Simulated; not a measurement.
# Ag6S7SeP2, r2SCAN: a self-consistent calculation at fixed positions

Program: an electronic-structure code (development build), plane waves with its own PAW datasets. The cell is a crystal's, with a point defect. It was generated, and needn't be a real material.

## Input

Lengths are in Å, energies in eV and positions fractional. Keys for the starting density, mixing and convergence are left out.

```yaml
crystal:
  lattice:
    - [7.598015, -0.024456, 0.022851]
    - [-0.021941, 6.879579, 0.131554]
    - [0.019438, 0.124735, 6.525736]
  atoms:
    - { symbol: Ag, position: [0.5046, 0.643966, 0.378903] }
    - { symbol: Ag, position: [0.005919, 0.352586, 0.880819] }
    - { symbol: Ag, position: [0.775042, 0.205355, 0.431474] }
    - { symbol: Ag, position: [0.734193, 0.784003, 0.932274] }
    - { symbol: Ag, position: [0.219968, 0.208241, 0.424974] }
    - { symbol: Ag, position: [0.288401, 0.80395, 0.932835] }
    - { symbol: S, position: [0.779933, 0.854543, 0.308748] }
    - { symbol: S, position: [0.713734, 0.15923, 0.813687] }
    - { symbol: S, position: [0.215073, 0.84134, 0.299656] }
    - { symbol: Se, position: [0.286938, 0.156071, 0.80814] }
    - { symbol: S, position: [0.015831, 0.687208, 0.717356] }
    - { symbol: S, position: [0.493609, 0.302629, 0.208393] }
    - { symbol: S, position: [0.99737, 0.42286, 0.274746] }
    - { symbol: S, position: [0.510546, 0.575291, 0.763931] }
    - { symbol: P, position: [0.001174, 0.696413, 0.42097] }
    - { symbol: P, position: [0.485923, 0.291806, 0.917568] }
kpoints:
  mp_grid: { grid: [3, 3, 3], shift: [0.5, 0.0, 0.5] }
magnetization:
  spin_polarized: false
scf:
  occupations: { method: gaussian, width: 0.0164 }
  lower_state_search: "off"
hamiltonian:
  pseudopotentials: { kind: paw }
  xc: r2scan
total_charge: 1
basis:
  ecutwfc: 500
```

## Result

- Free energy: -58971.1313 eV per cell, -3685.6957 eV per atom (its zero depends on the PAW datasets)
- Energy extrapolated to zero smearing: -58971.1306 eV per cell
- Valence electrons: 181
- k-points at the start of the run: 14
- Spin: not polarised

Electrons near each atom are the smooth valence density's integral over a sphere (radii in Å: Ag 1.40, S 1.32, Se 1.40, P 1.39). The spheres may overlap, only waves up to 11 Å⁻¹ are summed, and the values aren't ionic charges.

| Atom | Electrons |
|---|---|
| Ag 1 | 17.96 |
| Ag 2 | 18.00 |
| Ag 3 | 18.01 |
| Ag 4 | 17.97 |
| Ag 5 | 18.04 |
| Ag 6 | 18.04 |
| S 7 | 5.40 |
| S 8 | 5.43 |
| S 9 | 5.48 |
| Se 10 | 15.58 |
| S 11 | 5.60 |
| S 12 | 5.64 |
| S 13 | 5.45 |
| S 14 | 5.39 |
| P 15 | 5.50 |
| P 16 | 5.99 |

Long-wave Fourier components of the smooth valence density, as its integral over the cell times exp(-iG·r), in electrons:

| h k l | d, Å | Re | Im |
|---|---|---|---|
| 1 0 0 | 7.598 | -2.40 | -9.62 |
| 0 1 0 | 6.876 | -0.65 | -8.76 |
| 0 0 1 | 6.522 | 4.25 | 7.93 |
| 1 -1 0 | 5.115 | 7.53 | 14.6 |
| 1 1 0 | 5.082 | -10.7 | -27.0 |
| 1 0 1 | 4.964 | 11.1 | 4.22 |
| 1 0 -1 | 4.934 | -5.87 | -12.7 |
| 0 1 1 | 4.825 | 5.66 | 27.0 |
| 0 1 -1 | 4.644 | -0.20 | 18.2 |
| 1 -1 -1 | 4.073 | -17.3 | 0.84 |
| 1 1 1 | 4.073 | -14.8 | -20.8 |
| 1 -1 1 | 3.978 | -3.22 | -9.27 |
| 1 1 -1 | 3.947 | -20.8 | 16.0 |
| 2 0 0 | 3.799 | -27.4 | 4.48 |

This state isn't known to be the ground state.
